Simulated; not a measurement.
# Pr2Ag4, PBE: a self-consistent calculation at fixed positions

Program: an electronic-structure code (development build), plane waves with its own PAW datasets. The cell is disordered. It was generated, and needn't be a real material.

## Input

Lengths are in Å, energies in eV and positions fractional. Keys for the starting density, mixing and convergence are left out.

```yaml
crystal:
  lattice:
    - [6.927253, -0.520216, -0.422498]
    - [1.491302, 6.729428, -0.728755]
    - [0.329242, -0.771992, 6.08557]
  atoms:
    - { symbol: Pr, position: [0.565559, 0.834969, 0.90179] }
    - { symbol: Pr, position: [0.75663, 0.370808, 0.203901] }
    - { symbol: Ag, position: [0.021204, 0.480233, 0.727737] }
    - { symbol: Ag, position: [0.483949, 0.294958, 0.680294] }
    - { symbol: Ag, position: [0.253907, 0.677183, 0.307322] }
    - { symbol: Ag, position: [0.047728, 0.971064, 0.779294] }
kpoints:
  mp_grid: { grid: [3, 3, 3], shift: [0.0, 0.0, 0.0] }
magnetization:
  spin_polarized: false
scf:
  occupations: { method: fermi_dirac, width: 0.0601 }
  lower_state_search: "off"
hamiltonian:
  pseudopotentials: { kind: paw }
  xc: pbe
basis:
  ecutwfc: 420
```

## Result

- Free energy: -44224.3600 eV per cell, -7370.7267 eV per atom (its zero depends on the PAW datasets)
- Energy extrapolated to zero smearing: -44224.0231 eV per cell
- Valence electrons: 102
- k-points at the start of the run: 14
- Spin: not polarised

Electrons near each atom are the smooth valence density's integral over a sphere (radii in Å: Pr 1.40, Ag 1.40). The spheres may overlap, only waves up to 11 Å⁻¹ are summed, and the values aren't ionic charges.

| Atom | Electrons |
|---|---|
| Pr 1 | 10.26 |
| Pr 2 | 10.26 |
| Ag 3 | 17.82 |
| Ag 4 | 17.85 |
| Ag 5 | 17.82 |
| Ag 6 | 17.84 |

Long-wave Fourier components of the smooth valence density, as its integral over the cell times exp(-iG·r), in electrons:

| h k l | d, Å | Re | Im |
|---|---|---|---|
| 1 0 0 | 6.879 | 6.94 | -11.9 |
| 0 1 0 | 6.691 | -14.6 | 1.30 |
| 0 0 1 | 5.996 | -1.43 | 29.4 |
| 1 1 0 | 5.208 | 16.9 | 9.24 |
| 0 1 -1 | 5.043 | -4.62 | -4.22 |
| 1 0 1 | 4.602 | 0.52 | 22.7 |
| 1 -1 0 | 4.468 | -16.5 | -7.79 |
| 1 0 -1 | 4.442 | 1.93 | -0.88 |
| 1 1 -1 | 4.242 | 3.99 | 5.43 |
| 0 1 1 | 4.049 | 26.3 | 15.5 |
| 1 -1 1 | 3.912 | 17.3 | 27.1 |
| 1 1 1 | 3.681 | -12.4 | -31.4 |
| 2 0 0 | 3.439 | 22.3 | -12.3 |
| 0 2 0 | 3.345 | 2.74 | 16.6 |

This state isn't known to be the ground state.
